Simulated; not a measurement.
# Na, r2SCAN: a self-consistent calculation at fixed positions

Program: an electronic-structure code (development build), plane waves with its own PAW datasets. The system is an isolated atom, molecule or cluster in a periodic box.

## Input

Lengths are in Å, energies in eV and positions fractional. Keys for the starting density, mixing and convergence are left out.

```yaml
crystal:
  lattice:
    - [8.637012, 0.0, 0.0]
    - [0.0, 9.873824, 0.0]
    - [0.0, 0.0, 11.95227]
  atoms:
    - { symbol: Na, position: [0.026331, 0.780247, 0.600858] }
kpoints:
  mp_grid: { grid: [1, 1, 1], shift: [0.0, 0.0, 0.0] }
magnetization:
  spin_polarized: false
scf:
  occupations: { method: fermi_dirac }
  lower_state_search: "off"
hamiltonian:
  pseudopotentials: { kind: paw }
  xc: r2scan
basis:
  ecutwfc: 500
```

## Result

- Free energy: -1487.3879 eV per cell, -1487.3879 eV per atom (its zero depends on the PAW datasets)
- Energy extrapolated to zero smearing: -1487.3186 eV per cell
- Valence electrons: 9
- k-points at the start of the run: 1
- Spin: not polarised

Electrons near each atom are the smooth valence density's integral over a sphere (radii in Å: Na 1.40). The spheres may overlap, only waves up to 11 Å⁻¹ are summed, and the values aren't ionic charges.

| Atom | Electrons |
|---|---|
| Na 1 | 8.13 |

Long-wave Fourier components of the smooth valence density, as its integral over the cell times exp(-iG·r), in electrons:

| h k l | d, Å | Re | Im |
|---|---|---|---|
| 0 0 1 | 11.952 | -6.98 | 5.13 |
| 0 1 0 | 9.874 | 1.61 | 8.36 |
| 1 0 0 | 8.637 | 8.25 | -1.38 |
| 0 1 1 | 7.612 | -6.07 | -5.62 |
| 0 1 -1 | 7.612 | 3.55 | -7.47 |
| 1 0 1 | 7.000 | -5.68 | 5.84 |
| 1 0 -1 | 7.000 | -7.27 | -3.68 |
| 1 1 0 | 6.501 | 2.80 | 7.55 |
| 1 -1 0 | 6.501 | 0.20 | -8.05 |
| 0 0 2 | 5.976 | 2.38 | -7.61 |
| 1 1 1 | 5.711 | -6.58 | -4.33 |
| 1 1 -1 | 5.711 | 2.16 | -7.58 |
| 1 -1 1 | 5.711 | 4.51 | 6.46 |
| 1 -1 -1 | 5.711 | -4.82 | 6.23 |

This state isn't known to be the ground state.
